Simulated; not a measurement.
# Sn2Rb4Au7, r2SCAN: a self-consistent calculation at fixed positions

Program: an electronic-structure code (development build), plane waves with its own PAW datasets. The cell is strained, with displaced atoms. It was generated, and needn't be a real material.

## Input

Lengths are in Å, energies in eV and positions fractional. Keys for the starting density, mixing and convergence are left out.

```yaml
crystal:
  lattice:
    - [6.920793, -0.015928, -0.016508]
    - [-3.474191, 5.988887, 0.015748]
    - [-3.488532, 2.013942, 9.783874]
  atoms:
    - { symbol: Sn, position: [0.478415, 0.558475, 0.350192] }
    - { symbol: Sn, position: [0.563051, 0.476423, 0.652042] }
    - { symbol: Rb, position: [0.827234, 0.1886, 0.451142] }
    - { symbol: Rb, position: [0.195262, 0.798015, 0.561245] }
    - { symbol: Au, position: [0.026574, 0.984067, 0.015023] }
    - { symbol: Au, position: [0.818201, 0.206531, 0.778299] }
    - { symbol: Au, position: [0.800644, 0.820105, 0.766017] }
    - { symbol: Au, position: [0.201717, 0.220139, 0.753329] }
    - { symbol: Au, position: [0.18937, 0.765322, 0.234106] }
    - { symbol: Au, position: [0.822464, 0.793198, 0.22409] }
    - { symbol: Au, position: [0.200838, 0.205246, 0.224317] }
    - { symbol: Rb, position: [0.664209, 0.287824, 0.065603] }
    - { symbol: Rb, position: [0.31686, 0.681577, 0.943708] }
kpoints:
  mp_grid: { grid: [3, 3, 2], shift: [0.0, 0.0, 0.0] }
magnetization:
  spin_polarized: false
scf:
  occupations: { method: cold, width: 0.1541 }
  lower_state_search: "off"
hamiltonian:
  pseudopotentials: { kind: paw }
  xc: r2scan
basis:
  ecutwfc: 500
```

## Result

- Free energy: -117338.1044 eV per cell, -9026.0080 eV per atom (its zero depends on the PAW datasets)
- Energy extrapolated to zero smearing: -117338.1079 eV per cell
- Valence electrons: 197
- k-points at the start of the run: 10
- Spin: not polarised

Electrons near each atom are the smooth valence density's integral over a sphere (radii in Å: Sn 1.40, Rb 1.40, Au 1.40). The spheres may overlap, only waves up to 11 Å⁻¹ are summed, and the values aren't ionic charges.

| Atom | Electrons |
|---|---|
| Sn 1 | 12.29 |
| Sn 2 | 12.34 |
| Rb 3 | 7.46 |
| Rb 4 | 7.45 |
| Au 5 | 17.94 |
| Au 6 | 17.86 |
| Au 7 | 17.94 |
| Au 8 | 17.91 |
| Au 9 | 17.94 |
| Au 10 | 17.98 |
| Au 11 | 17.88 |
| Rb 12 | 7.45 |
| Rb 13 | 7.45 |

Long-wave Fourier components of the smooth valence density, as its integral over the cell times exp(-iG·r), in electrons:

| h k l | d, Å | Re | Im |
|---|---|---|---|
| 0 0 1 | 9.773 | 15.5 | -1.26 |
| 1 -1 -1 | 5.887 | 24.1 | -4.63 |
| 0 1 0 | 5.857 | 19.1 | 3.19 |
| 1 0 0 | 5.855 | 28.4 | -1.87 |
| 1 -1 0 | 5.544 | 54.8 | 1.14 |
| 0 1 1 | 5.543 | 53.0 | 1.37 |
| 1 0 -1 | 5.541 | 49.6 | -0.41 |
| 0 0 2 | 4.886 | -64.0 | -8.02 |
| 1 -1 -2 | 4.656 | -10.5 | 2.51 |
| 0 1 -1 | 4.628 | -4.86 | -1.46 |
| 1 0 1 | 4.626 | -4.34 | -4.16 |
| 0 1 2 | 4.192 | -0.07 | -1.98 |
| 1 0 -2 | 4.192 | -5.14 | 2.24 |
| 1 -1 1 | 4.183 | -6.88 | -2.92 |

This state isn't known to be the ground state.
